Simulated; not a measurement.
# NiCe2Ge8, PBE: a self-consistent calculation at fixed positions

Program: an electronic-structure code (development build), plane waves with its own PAW datasets. The cell is a known structure type with other elements put in, then strained and with its atoms displaced. It was generated, and needn't be a real material.

## Input

Lengths are in Å, energies in eV and positions fractional. Keys for the starting density, mixing and convergence are left out.

```yaml
crystal:
  lattice:
    - [4.061213, 0.06324, -0.054149]
    - [0.06324, 4.275811, 0.0373]
    - [-0.142096, 0.097883, 11.130017]
  atoms:
    - { symbol: Ni, position: [0.918992, 0.969964, 0.991513] }
    - { symbol: Ce, position: [0.975964, 0.971717, 0.28436] }
    - { symbol: Ce, position: [0.975804, 0.96306, 0.682865] }
    - { symbol: Ge, position: [0.480594, 0.997573, 0.485971] }
    - { symbol: Ge, position: [0.011108, 0.529593, 0.502931] }
    - { symbol: Ge, position: [0.512211, 0.910887, 0.143739] }
    - { symbol: Ge, position: [0.885222, 0.551855, 0.124106] }
    - { symbol: Ge, position: [0.480329, 0.979851, 0.886712] }
    - { symbol: Ge, position: [0.051692, 0.531568, 0.909361] }
    - { symbol: Ge, position: [0.535463, 0.463152, 0.311018] }
    - { symbol: Ge, position: [0.52419, 0.500708, 0.698498] }
kpoints:
  mp_grid: { grid: [5, 4, 2], shift: [0.0, 0.0, 0.5] }
magnetization:
  spin_polarized: false
scf:
  occupations: { method: fermi_dirac }
  lower_state_search: "off"
hamiltonian:
  pseudopotentials: { kind: paw }
  xc: pbe
basis:
  ecutwfc: 420
```

## Result

- Free energy: -53349.7367 eV per cell, -4849.9761 eV per atom (its zero depends on the PAW datasets)
- Energy extrapolated to zero smearing: -53349.5745 eV per cell
- Valence electrons: 154
- k-points at the start of the run: 20
- Spin: not polarised

Electrons near each atom are the smooth valence density's integral over a sphere (radii in Å: Ni 1.38, Ce 1.40, Ge 1.40). The spheres may overlap, only waves up to 11 Å⁻¹ are summed, and the values aren't ionic charges.

| Atom | Electrons |
|---|---|
| Ni 1 | 18.33 |
| Ce 2 | 9.85 |
| Ce 3 | 9.58 |
| Ge 4 | 12.93 |
| Ge 5 | 12.92 |
| Ge 6 | 13.63 |
| Ge 7 | 13.58 |
| Ge 8 | 13.19 |
| Ge 9 | 13.17 |
| Ge 10 | 13.11 |
| Ge 11 | 12.97 |

Long-wave Fourier components of the smooth valence density, as its integral over the cell times exp(-iG·r), in electrons:

| h k l | d, Å | Re | Im |
|---|---|---|---|
| 0 0 1 | 11.126 | 13.9 | -4.46 |
| 0 0 2 | 5.563 | 12.3 | 0.68 |
| 0 1 0 | 4.274 | 6.28 | 19.0 |
| 1 0 0 | 4.059 | 1.93 | 14.9 |
| 0 1 1 | 4.014 | 17.9 | 9.62 |
| 0 1 -1 | 3.966 | 13.5 | 9.83 |
| 1 0 -1 | 3.846 | 7.30 | 6.75 |
| 1 0 1 | 3.781 | 24.7 | 11.3 |
| 0 0 3 | 3.709 | -2.49 | 9.20 |
| 0 1 2 | 3.419 | 23.7 | 7.83 |
| 0 1 -2 | 3.360 | 8.65 | 1.01 |
| 1 0 -2 | 3.321 | 13.7 | 1.59 |
| 1 0 2 | 3.238 | 35.1 | -3.09 |
| 1 1 0 | 2.989 | -16.1 | 6.02 |

This state isn't known to be the ground state.
